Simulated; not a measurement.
# Pt4Ho2, r2SCAN: a self-consistent calculation at fixed positions

Program: an electronic-structure code (development build), plane waves with its own PAW datasets. The cell matches entry 1523545 of the Crystallography Open Database, at 1.028 times its volume per atom.

## Input

Lengths are in Å, energies in eV and positions fractional. Keys for the starting density, mixing and convergence are left out.

```yaml
crystal:
  lattice:
    - [0.0, 3.830412, 3.830412]
    - [3.830412, 0.0, 3.830412]
    - [3.830412, 3.830412, 0.0]
  atoms:
    - { symbol: Pt, position: [0.625, 0.625, 0.625] }
    - { symbol: Pt, position: [0.125, 0.625, 0.625] }
    - { symbol: Pt, position: [0.625, 0.625, 0.125] }
    - { symbol: Pt, position: [0.625, 0.125, 0.625] }
    - { symbol: Ho, position: [0.0, 0.0, 0.0] }
    - { symbol: Ho, position: [0.25, 0.25, 0.25] }
kpoints:
  mp_grid: { grid: [4, 4, 4], shift: [0.0, 0.0, 0.0] }
magnetization:
  spin_polarized: false
scf:
  occupations: { method: fermi_dirac }
  lower_state_search: standard
hamiltonian:
  pseudopotentials: { kind: paw }
  xc: r2scan
basis:
  ecutwfc: 500
```

## Result

- Free energy: -72810.1749 eV per cell, -12135.0292 eV per atom (its zero depends on the PAW datasets)
- Energy extrapolated to zero smearing: -72809.7615 eV per cell
- Valence electrons: 114
- k-points at the start of the run: 36 (the crystal's symmetry wasn't imposed)
- Spin: not polarised

Electrons near each atom are the smooth valence density's integral over a sphere (radii in Å: Pt 1.40, Ho 1.40). The spheres may overlap, only waves up to 11 Å⁻¹ are summed, and the values aren't ionic charges.

| Atom | Electrons |
|---|---|
| Pt 1 | 17.14 |
| Pt 2 | 17.14 |
| Pt 3 | 17.14 |
| Pt 4 | 17.15 |
| Ho 5 | 18.93 |
| Ho 6 | 18.93 |

Long-wave Fourier components of the smooth valence density, as its integral over the cell times exp(-iG·r), in electrons:

| h k l | d, Å | Re | Im |
|---|---|---|---|
| 0 0 1 | 4.423 | -3.39 | 3.39 |
| 0 1 0 | 4.423 | -3.39 | 3.39 |
| 1 0 0 | 4.423 | -3.39 | 3.39 |
| 1 1 1 | 4.423 | -3.39 | -3.39 |
| 0 1 -1 | 2.708 | 25.0 | 0.00 |
| 1 0 -1 | 2.708 | 25.0 | 0.00 |
| 1 1 2 | 2.708 | 25.0 | 0.00 |
| 1 2 1 | 2.708 | 25.0 | 0.00 |
| 1 -1 0 | 2.708 | 25.0 | 0.00 |
| 2 1 1 | 2.708 | 25.0 | 0.00 |
| 0 1 2 | 2.310 | 22.4 | 22.4 |
| 0 2 1 | 2.310 | 22.4 | 22.4 |
| 1 0 2 | 2.310 | 22.4 | 22.4 |
| 1 1 -1 | 2.310 | 22.4 | -22.4 |

This state isn't known to be the ground state.
